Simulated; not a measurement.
# Ga4Sc2, a composed functional: a self-consistent calculation at fixed positions

Program: an electronic-structure code (development build), plane waves with its own PAW datasets. The cell is disordered. It was generated, and needn't be a real material.

## Input

Lengths are in Å, energies in eV and positions fractional. Keys for the starting density, mixing and convergence are left out.

```yaml
crystal:
  lattice:
    - [4.751998, -0.329947, -0.133588]
    - [-1.458488, 4.951905, -0.22393]
    - [0.365809, 0.133398, 5.330822]
  atoms:
    - { symbol: Ga, position: [0.315455, 0.793005, 0.058945] }
    - { symbol: Ga, position: [0.840027, 0.862225, 0.186511] }
    - { symbol: Ga, position: [0.002766, 0.386578, 0.763905] }
    - { symbol: Ga, position: [0.975507, 0.37247, 0.280492] }
    - { symbol: Sc, position: [0.385586, 0.154471, 0.487565] }
    - { symbol: Sc, position: [0.740797, 0.792125, 0.684221] }
kpoints:
  mp_grid: { grid: [4, 4, 4], shift: [0.0, 0.5, 0.0] }
magnetization:
  spin_polarized: false
scf:
  occupations: { method: fermi_dirac }
  lower_state_search: "off"
hamiltonian:
  pseudopotentials: { kind: paw }
  xc: { exchange: { pbe: 0.65, b88: 0.35 }, correlation: lyp }
basis:
  ecutwfc: 420
```

## Result

- Free energy: -19423.1594 eV per cell, -3237.1932 eV per atom (its zero depends on the PAW datasets)
- Energy extrapolated to zero smearing: -19423.0763 eV per cell
- Valence electrons: 74
- k-points at the start of the run: 32
- Spin: not polarised

Electrons near each atom are the smooth valence density's integral over a sphere (radii in Å: Ga 1.40, Sc 1.40). The spheres may overlap, only waves up to 11 Å⁻¹ are summed, and the values aren't ionic charges.

| Atom | Electrons |
|---|---|
| Ga 1 | 12.22 |
| Ga 2 | 12.26 |
| Ga 3 | 12.09 |
| Ga 4 | 12.15 |
| Sc 5 | 9.50 |
| Sc 6 | 9.60 |

Long-wave Fourier components of the smooth valence density, as its integral over the cell times exp(-iG·r), in electrons:

| h k l | d, Å | Re | Im |
|---|---|---|---|
| 0 0 1 | 5.339 | 1.42 | -6.95 |
| 0 1 0 | 4.845 | 1.11 | 5.11 |
| 1 0 0 | 4.468 | 16.4 | 3.56 |
| 1 -1 0 | 4.057 | -7.74 | 11.0 |
| 0 1 -1 | 3.637 | -2.28 | 22.3 |
| 0 1 1 | 3.541 | 3.97 | 9.58 |
| 1 0 1 | 3.473 | 1.94 | -6.77 |
| 1 0 -1 | 3.382 | 3.47 | -0.58 |
| 1 -1 1 | 3.306 | -9.24 | 8.04 |
| 1 -1 -1 | 3.160 | -6.04 | 6.01 |
| 1 1 0 | 2.833 | -19.3 | -7.25 |
| 0 0 2 | 2.670 | -14.1 | -10.3 |
| 1 -2 0 | 2.527 | 15.0 | -20.5 |
| 1 1 1 | 2.504 | 15.7 | -8.84 |

This state isn't known to be the ground state.
